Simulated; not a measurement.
# Sb4Ag6, r2SCAN: a self-consistent calculation at fixed positions

Program: an electronic-structure code (development build), plane waves with its own PAW datasets. The cell is a slab in vacuum. It was generated, and needn't be a real material.

## Input

Lengths are in Å, energies in eV and positions fractional. Keys for the starting density, mixing and convergence are left out.

```yaml
crystal:
  lattice:
    - [9.570832, 0.0, 0.0]
    - [-0.062817, 3.95416, 0.0]
    - [0.0, 0.0, 22.7748573]
  atoms:
    - { symbol: Sb, position: [0.164737, 0.184808, 0.42432553] }
    - { symbol: Sb, position: [0.076864, 0.715013, 0.56624898] }
    - { symbol: Sb, position: [0.726714, 0.179803, 0.48221631] }
    - { symbol: Sb, position: [0.657679, 0.721985, 0.62678142] }
    - { symbol: Ag, position: [0.337403, 0.654062, 0.39088858] }
    - { symbol: Ag, position: [0.269227, 0.20193, 0.5292508] }
    - { symbol: Ag, position: [0.632056, 0.14589, 0.37321859] }
    - { symbol: Ag, position: [0.553698, 0.670848, 0.51264229] }
    - { symbol: Ag, position: [0.939073, 0.675663, 0.4500923] }
    - { symbol: Ag, position: [0.870062, 0.214803, 0.59742853] }
kpoints:
  mp_grid: { grid: [2, 5, 1], shift: [0.0, 0.0, 0.0] }
magnetization:
  spin_polarized: false
scf:
  occupations: { method: fermi_dirac }
  lower_state_search: "off"
hamiltonian:
  pseudopotentials: { kind: paw }
  xc: r2scan
efield:
  axis: 3
  dipole_correction: true
basis:
  ecutwfc: 500
```

## Result

- Free energy: -71613.5547 eV per cell, -7161.3555 eV per atom (its zero depends on the PAW datasets)
- Energy extrapolated to zero smearing: -71613.4552 eV per cell
- Valence electrons: 174
- k-points at the start of the run: 6
- Spin: not polarised

Electrons near each atom are the smooth valence density's integral over a sphere (radii in Å: Sb 1.40, Ag 1.40). The spheres may overlap, only waves up to 11 Å⁻¹ are summed, and the values aren't ionic charges.

| Atom | Electrons |
|---|---|
| Sb 1 | 13.11 |
| Sb 2 | 12.99 |
| Sb 3 | 13.11 |
| Sb 4 | 12.90 |
| Ag 5 | 17.99 |
| Ag 6 | 18.04 |
| Ag 7 | 17.90 |
| Ag 8 | 18.06 |
| Ag 9 | 17.96 |
| Ag 10 | 18.00 |

Long-wave Fourier components of the smooth valence density, as its integral over the cell times exp(-iG·r), in electrons:

| h k l | d, Å | Re | Im |
|---|---|---|---|
| 0 0 1 | 22.775 | -150 | -7.27 |
| 0 0 2 | 11.387 | 91.3 | 10.3 |
| 1 0 0 | 9.570 | -1.84 | 12.9 |
| 1 0 1 | 8.822 | -14.0 | 3.13 |
| 1 0 -1 | 8.822 | 11.2 | -19.4 |
| 0 0 3 | 7.592 | -26.0 | -7.32 |
| 1 0 2 | 7.326 | 25.4 | -17.8 |
| 1 0 -2 | 7.326 | -10.0 | 13.2 |
| 1 0 3 | 5.947 | -21.2 | 19.5 |
| 1 0 -3 | 5.947 | 2.65 | 0.59 |
| 0 0 4 | 5.694 | -18.0 | 0.00 |
| 1 0 4 | 4.893 | -1.77 | -4.12 |
| 1 0 -4 | 4.893 | 3.68 | -13.1 |
| 2 0 0 | 4.785 | -16.2 | -15.2 |

This state isn't known to be the ground state.
